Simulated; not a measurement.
# Hg2W2O8, r2SCAN: a self-consistent calculation at fixed positions

Program: an electronic-structure code (development build), plane waves with its own PAW datasets. The cell matches entry 2010794 of the Crystallography Open Database, at 1.015 times its volume per atom.

## Input

Lengths are in Å, energies in eV and positions fractional. Keys for the starting density, mixing and convergence are left out.

```yaml
crystal:
  lattice:
    - [0.0, 6.043272, 0.0]
    - [5.709371, -3.021636, 0.0]
    - [2.035072, 0.0, -4.757565]
  atoms:
    - { symbol: Hg, position: [0.5, 0.5, 0.0] }
    - { symbol: Hg, position: [0.0, 0.5, 0.5] }
    - { symbol: W, position: [0.1879, 0.0, 0.75] }
    - { symbol: W, position: [0.8121, 0.0, 0.25] }
    - { symbol: O, position: [0.1884, 0.1932, 0.9721] }
    - { symbol: O, position: [0.9952, 0.8068, 0.5279] }
    - { symbol: O, position: [0.8116, 0.8068, 0.0279] }
    - { symbol: O, position: [0.0048, 0.1932, 0.4721] }
    - { symbol: O, position: [0.4838, 0.232, 0.5255] }
    - { symbol: O, position: [0.2518, 0.768, 0.9745] }
    - { symbol: O, position: [0.5162, 0.768, 0.4745] }
    - { symbol: O, position: [0.7482, 0.232, 0.0255] }
kpoints:
  mp_grid: { grid: [4, 4, 4], shift: [0.0, 0.0, 0.5] }
magnetization:
  spin_polarized: false
scf:
  occupations: { method: fermi_dirac }
  lower_state_search: "off"
hamiltonian:
  pseudopotentials: { kind: paw }
  xc: r2scan
basis:
  ecutwfc: 500
```

## Result

- Free energy: -52998.5287 eV per cell, -4416.5441 eV per atom (its zero depends on the PAW datasets)
- Energy extrapolated to zero smearing: -52998.5287 eV per cell
- Valence electrons: 116
- k-points at the start of the run: 20
- Spin: not polarised

Electrons near each atom are the smooth valence density's integral over a sphere (radii in Å: Hg 1.40, W 1.40, O 0.95). The spheres may overlap, only waves up to 11 Å⁻¹ are summed, and the values aren't ionic charges.

| Atom | Electrons |
|---|---|
| Hg 1 | 18.56 |
| Hg 2 | 18.56 |
| W 3 | 13.56 |
| W 4 | 13.56 |
| O 5 | 5.79 |
| O 6 | 5.79 |
| O 7 | 5.79 |
| O 8 | 5.79 |
| O 9 | 5.75 |
| O 10 | 5.75 |
| O 11 | 5.75 |
| O 12 | 5.75 |

Long-wave Fourier components of the smooth valence density, as its integral over the cell times exp(-iG·r), in electrons:

| h k l | d, Å | Re | Im |
|---|---|---|---|
| 0 1 0 | 5.249 | -1.85 | 0.00 |
| 1 0 0 | 5.237 | 12.1 | 0.00 |
| 1 -1 0 | 5.237 | 12.1 | 0.00 |
| 1 0 1 | 3.926 | -5.92 | 0.00 |
| 1 -1 -1 | 3.926 | 5.92 | 0.00 |
| 1 0 -1 | 3.221 | -40.1 | 0.00 |
| 1 -1 1 | 3.221 | 40.1 | 0.00 |
| 1 1 1 | 3.072 | 38.6 | 0.00 |
| 1 -2 -1 | 3.072 | -38.6 | 0.00 |
| 1 1 0 | 3.028 | 8.68 | 0.00 |
| 1 -2 0 | 3.028 | 8.68 | 0.00 |
| 2 -1 0 | 3.022 | -29.7 | 0.00 |
| 0 2 0 | 2.625 | 6.27 | 0.00 |
| 2 0 0 | 2.619 | 15.6 | 0.00 |

This state isn't known to be the ground state.
